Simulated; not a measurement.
# La3Br3Ga, r2SCAN: a self-consistent calculation at fixed positions

Program: an electronic-structure code (development build), plane waves with its own PAW datasets. The cell is strained, with displaced atoms. It was generated, and needn't be a real material.

## Input

Lengths are in Å, energies in eV and positions fractional. Keys for the starting density, mixing and convergence are left out.

```yaml
crystal:
  lattice:
    - [5.928025, 0.010464, 0.186793]
    - [0.010464, 6.017402, -0.071368]
    - [0.186793, -0.071368, 5.906161]
  atoms:
    - { symbol: La, position: [0.52445, 0.517542, 0.006993] }
    - { symbol: La, position: [0.975726, 0.465727, 0.463154] }
    - { symbol: La, position: [0.543511, 0.995545, 0.498585] }
    - { symbol: Br, position: [0.454366, 0.083419, 0.977353] }
    - { symbol: Br, position: [0.01972, 0.467434, 0.039362] }
    - { symbol: Br, position: [0.96739, 0.018708, 0.458943] }
    - { symbol: Ga, position: [0.542784, 0.480937, 0.50573] }
kpoints:
  mp_grid: { grid: [3, 3, 3], shift: [0.0, 0.5, 0.5] }
magnetization:
  spin_polarized: false
scf:
  occupations: { method: gaussian, width: 0.016 }
  lower_state_search: "off"
hamiltonian:
  pseudopotentials: { kind: paw }
  xc: r2scan
basis:
  ecutwfc: 500
```

## Result

- Free energy: -30970.3185 eV per cell, -4424.3312 eV per atom (its zero depends on the PAW datasets)
- Energy extrapolated to zero smearing: -30970.3183 eV per cell
- Valence electrons: 67
- k-points at the start of the run: 14
- Spin: not polarised

Electrons near each atom are the smooth valence density's integral over a sphere (radii in Å: La 1.40, Br 1.40, Ga 1.40). The spheres may overlap, only waves up to 11 Å⁻¹ are summed, and the values aren't ionic charges.

| Atom | Electrons |
|---|---|
| La 1 | 8.31 |
| La 2 | 8.50 |
| La 3 | 8.36 |
| Br 4 | 6.27 |
| Br 5 | 6.35 |
| Br 6 | 6.37 |
| Ga 7 | 12.37 |

Long-wave Fourier components of the smooth valence density, as its integral over the cell times exp(-iG·r), in electrons:

| h k l | d, Å | Re | Im |
|---|---|---|---|
| 0 1 0 | 6.016 | -15.0 | -6.72 |
| 1 0 0 | 5.919 | -13.7 | 6.79 |
| 0 0 1 | 5.896 | -14.4 | -3.90 |
| 1 0 1 | 4.316 | 0.41 | -11.9 |
| 0 1 -1 | 4.263 | -0.18 | -1.33 |
| 1 1 0 | 4.229 | 0.49 | -2.92 |
| 1 -1 0 | 4.210 | 0.98 | -2.54 |
| 0 1 1 | 4.161 | -0.59 | 2.27 |
| 1 0 -1 | 4.051 | -0.06 | -2.92 |
| 1 -1 1 | 3.531 | -2.38 | -0.05 |
| 1 1 1 | 3.483 | -6.57 | 1.73 |
| 1 1 -1 | 3.392 | -5.53 | 0.27 |
| 1 -1 -1 | 3.330 | -4.85 | -1.67 |
| 0 2 0 | 3.008 | 27.4 | 1.15 |

This state isn't known to be the ground state.
